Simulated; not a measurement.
# NiSn5F6Tl4, PBE: a self-consistent calculation at fixed positions

Program: an electronic-structure code (development build), plane waves with its own PAW datasets. The cell is a stack of two films. It was generated, and needn't be a real material.

## Input

Lengths are in Å, energies in eV and positions fractional. Keys for the starting density, mixing and convergence are left out.

```yaml
crystal:
  lattice:
    - [5.165987, -0.020775, 0.022215]
    - [-0.020157, 4.998906, 0.017068]
    - [0.053888, 0.042675, 12.350676]
  atoms:
    - { symbol: Ni, position: [0.203657, 0.23088, 0.201643] }
    - { symbol: Sn, position: [0.698484, 0.732379, 0.202275] }
    - { symbol: F, position: [0.03374, 0.618289, 0.148093] }
    - { symbol: F, position: [0.851828, 0.045391, 0.267379] }
    - { symbol: F, position: [0.20387, 0.032459, 0.031382] }
    - { symbol: F, position: [0.369087, 0.842068, 0.252733] }
    - { symbol: F, position: [0.559297, 0.428943, 0.136481] }
    - { symbol: F, position: [0.657152, 0.933542, 0.069022] }
    - { symbol: Tl, position: [0.215047, 0.239011, 0.574384] }
    - { symbol: Tl, position: [0.215049, 0.247332, 0.902953] }
    - { symbol: Sn, position: [0.71487, 0.240126, 0.410152] }
    - { symbol: Sn, position: [0.709963, 0.238936, 0.73993] }
    - { symbol: Sn, position: [0.208115, 0.739408, 0.404951] }
    - { symbol: Sn, position: [0.209113, 0.73741, 0.736755] }
    - { symbol: Tl, position: [0.715995, 0.734973, 0.573936] }
    - { symbol: Tl, position: [0.709181, 0.746613, 0.905281] }
kpoints:
  mp_grid: { grid: [4, 4, 2], shift: [0.0, 0.5, 0.5] }
magnetization:
  spin_polarized: false
scf:
  occupations: { method: fermi_dirac }
  lower_state_search: "off"
hamiltonian:
  pseudopotentials: { kind: paw }
  xc: pbe
basis:
  ecutwfc: 420
```

## Result

- Free energy: -86581.4790 eV per cell, -5411.3424 eV per atom (its zero depends on the PAW datasets)
- Energy extrapolated to zero smearing: -86581.3276 eV per cell
- Valence electrons: 182
- k-points at the start of the run: 16
- Spin: not polarised

Electrons near each atom are the smooth valence density's integral over a sphere (radii in Å: Ni 1.38, Sn 1.40, F 0.96, Tl 1.40). The spheres may overlap, only waves up to 11 Å⁻¹ are summed, and the values aren't ionic charges.

| Atom | Electrons |
|---|---|
| Ni 1 | 17.04 |
| Sn 2 | 13.27 |
| F 3 | 6.74 |
| F 4 | 6.80 |
| F 5 | 6.75 |
| F 6 | 6.82 |
| F 7 | 6.77 |
| F 8 | 6.77 |
| Tl 9 | 11.32 |
| Tl 10 | 11.51 |
| Sn 11 | 12.14 |
| Sn 12 | 12.14 |
| Sn 13 | 12.13 |
| Sn 14 | 12.13 |
| Tl 15 | 11.32 |
| Tl 16 | 11.26 |

Long-wave Fourier components of the smooth valence density, as its integral over the cell times exp(-iG·r), in electrons:

| h k l | d, Å | Re | Im |
|---|---|---|---|
| 0 0 1 | 12.350 | 3.88 | -21.0 |
| 0 0 2 | 6.175 | -22.2 | -13.8 |
| 1 0 0 | 5.166 | -0.61 | -4.23 |
| 0 1 0 | 4.999 | 11.3 | 1.33 |
| 1 0 1 | 4.780 | -4.97 | -2.92 |
| 1 0 -1 | 4.751 | 0.47 | -2.24 |
| 0 1 1 | 4.645 | 5.88 | -5.29 |
| 0 1 -1 | 4.622 | 3.32 | 6.26 |
| 0 0 3 | 4.117 | -21.4 | 7.99 |
| 1 0 2 | 3.979 | -3.43 | 4.35 |
| 1 0 -2 | 3.945 | -0.59 | 0.96 |
| 0 1 2 | 3.898 | 1.81 | 4.45 |
| 0 1 -2 | 3.872 | 1.69 | -3.65 |
| 1 -1 0 | 3.607 | 16.0 | 3.24 |

This state isn't known to be the ground state.
